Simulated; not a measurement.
# Pr2Cs2Cd2Se6, PBE: a self-consistent calculation at fixed positions

Program: an electronic-structure code (development build), plane waves with its own PAW datasets. The cell is strained, with displaced atoms. It was generated, and needn't be a real material.

## Input

Lengths are in Å, energies in eV and positions fractional. Keys for the starting density, mixing and convergence are left out.

```yaml
crystal:
  lattice:
    - [4.387943, -0.001279, -0.054794]
    - [2.196283, -7.888679, -0.00817]
    - [0.142759, 0.027712, -11.291058]
  atoms:
    - { symbol: Pr, position: [0.016905, 0.993896, 0.99986] }
    - { symbol: Pr, position: [0.009369, 0.988393, 0.502427] }
    - { symbol: Cs, position: [0.733825, 0.518185, 0.76184] }
    - { symbol: Cs, position: [0.239484, 0.479381, 0.252394] }
    - { symbol: Cd, position: [0.466384, 0.074506, 0.754454] }
    - { symbol: Cd, position: [0.52791, 0.925836, 0.237015] }
    - { symbol: Se, position: [0.082724, 0.869875, 0.760439] }
    - { symbol: Se, position: [0.923934, 0.11886, 0.245567] }
    - { symbol: Se, position: [0.375102, 0.242856, 0.946501] }
    - { symbol: Se, position: [0.606974, 0.764382, 0.445114] }
    - { symbol: Se, position: [0.606422, 0.755657, 0.044362] }
    - { symbol: Se, position: [0.368343, 0.248008, 0.551356] }
kpoints:
  mp_grid: { grid: [4, 3, 2], shift: [0.5, 0.5, 0.0] }
magnetization:
  spin_polarized: false
scf:
  occupations: { method: fermi_dirac, width: 0.0218 }
  lower_state_search: "off"
hamiltonian:
  pseudopotentials: { kind: paw }
  xc: pbe
basis:
  ecutwfc: 420
```

## Result

- Free energy: -74548.2787 eV per cell, -6212.3566 eV per atom (its zero depends on the PAW datasets)
- Energy extrapolated to zero smearing: -74548.2258 eV per cell
- Valence electrons: 180
- k-points at the start of the run: 12
- Spin: not polarised

Electrons near each atom are the smooth valence density's integral over a sphere (radii in Å: Pr 1.40, Cs 1.40, Cd 1.40, Se 1.40). The spheres may overlap, only waves up to 11 Å⁻¹ are summed, and the values aren't ionic charges.

| Atom | Electrons |
|---|---|
| Pr 1 | 10.41 |
| Pr 2 | 10.38 |
| Cs 3 | 6.70 |
| Cs 4 | 6.69 |
| Cd 5 | 18.80 |
| Cd 6 | 18.82 |
| Se 7 | 15.09 |
| Se 8 | 15.10 |
| Se 9 | 15.07 |
| Se 10 | 15.07 |
| Se 11 | 15.08 |
| Se 12 | 15.00 |

Long-wave Fourier components of the smooth valence density, as its integral over the cell times exp(-iG·r), in electrons:

| h k l | d, Å | Re | Im |
|---|---|---|---|
| 0 0 1 | 11.288 | 4.29 | 0.75 |
| 0 1 0 | 7.888 | 65.0 | 1.76 |
| 0 1 -1 | 6.481 | -10.4 | 1.88 |
| 0 1 1 | 6.451 | 14.5 | 0.12 |
| 0 0 2 | 5.644 | -10.3 | 1.88 |
| 0 1 -2 | 4.601 | -17.0 | 2.35 |
| 0 1 2 | 4.580 | -19.8 | -0.28 |
| 1 1 0 | 4.227 | -27.6 | -2.59 |
| 1 0 0 | 4.226 | -31.2 | -5.04 |
| 1 0 1 | 3.991 | 18.5 | -0.02 |
| 1 1 1 | 3.989 | -17.7 | -1.97 |
| 0 2 0 | 3.944 | -7.67 | 3.55 |
| 1 1 -1 | 3.929 | 17.7 | -1.51 |
| 1 0 -1 | 3.925 | -21.0 | 0.87 |

This state isn't known to be the ground state.
